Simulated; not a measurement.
# Ta2Al2O8, a composed functional: a self-consistent calculation at fixed positions

Program: an electronic-structure code (development build), plane waves with its own PAW datasets. The cell matches entry 2002498 of the Crystallography Open Database, at 0.987 times its volume per atom.

## Input

Lengths are in Å, energies in eV and positions fractional. Keys for the starting density, mixing and convergence are left out.

```yaml
crystal:
  lattice:
    - [0.0, 3.759302, 0.0]
    - [6.040669, -1.879651, 0.0]
    - [1.95631, 0.0, -6.115178]
  atoms:
    - { symbol: Ta, position: [0.1055, 0.211, 0.7673] }
    - { symbol: Ta, position: [0.8945, 0.789, 0.2327] }
    - { symbol: Al, position: [0.1996, 0.3992, 0.1824] }
    - { symbol: Al, position: [0.8004, 0.6008, 0.8176] }
    - { symbol: O, position: [0.141, 0.282, 0.474] }
    - { symbol: O, position: [0.859, 0.718, 0.526] }
    - { symbol: O, position: [0.262, 0.524, 0.86] }
    - { symbol: O, position: [0.738, 0.476, 0.14] }
    - { symbol: O, position: [0.058, 0.116, 0.134] }
    - { symbol: O, position: [0.942, 0.884, 0.866] }
    - { symbol: O, position: [0.64, 0.28, 0.8] }
    - { symbol: O, position: [0.36, 0.72, 0.2] }
kpoints:
  mp_grid: { grid: [5, 3, 3], shift: [0.5, 0.0, 0.0] }
magnetization:
  spin_polarized: false
scf:
  occupations: { method: fermi_dirac }
  lower_state_search: "off"
hamiltonian:
  pseudopotentials: { kind: paw }
  xc: { exchange: r2scan, correlation: pbe }
basis:
  ecutwfc: 500
```

## Result

- Free energy: -25532.2783 eV per cell, -2127.6899 eV per atom (its zero depends on the PAW datasets)
- Energy extrapolated to zero smearing: -25532.2783 eV per cell
- Valence electrons: 80
- k-points at the start of the run: 23
- Spin: not polarised

Electrons near each atom are the smooth valence density's integral over a sphere (radii in Å: Ta 1.40, Al 1.40, O 0.95). The spheres may overlap, only waves up to 11 Å⁻¹ are summed, and the values aren't ionic charges.

| Atom | Electrons |
|---|---|
| Ta 1 | 12.13 |
| Ta 2 | 12.13 |
| Al 3 | 3.87 |
| Al 4 | 3.87 |
| O 5 | 5.91 |
| O 6 | 5.91 |
| O 7 | 5.91 |
| O 8 | 5.91 |
| O 9 | 5.92 |
| O 10 | 5.92 |
| O 11 | 5.94 |
| O 12 | 5.94 |

Long-wave Fourier components of the smooth valence density, as its integral over the cell times exp(-iG·r), in electrons:

| h k l | d, Å | Re | Im |
|---|---|---|---|
| 0 0 1 | 6.115 | 10.9 | 0.00 |
| 0 1 0 | 5.753 | -5.01 | 0.00 |
| 0 1 1 | 5.023 | 18.1 | 0.00 |
| 0 1 -1 | 3.669 | -15.7 | 0.00 |
| 1 0 0 | 3.573 | 20.9 | 0.00 |
| 1 -1 0 | 3.573 | 20.9 | 0.00 |
| 1 0 1 | 3.221 | 3.09 | 0.00 |
| 1 -1 -1 | 3.221 | 3.09 | 0.00 |
| 0 1 2 | 3.123 | 1.05 | 0.00 |
| 0 0 2 | 3.058 | -14.6 | 0.00 |
| 0 2 1 | 2.976 | 10.1 | 0.00 |
| 1 0 -1 | 2.966 | -4.96 | 0.00 |
| 1 -1 1 | 2.966 | -4.96 | 0.00 |
| 0 2 0 | 2.877 | -17.5 | 0.00 |

This state isn't known to be the ground state.
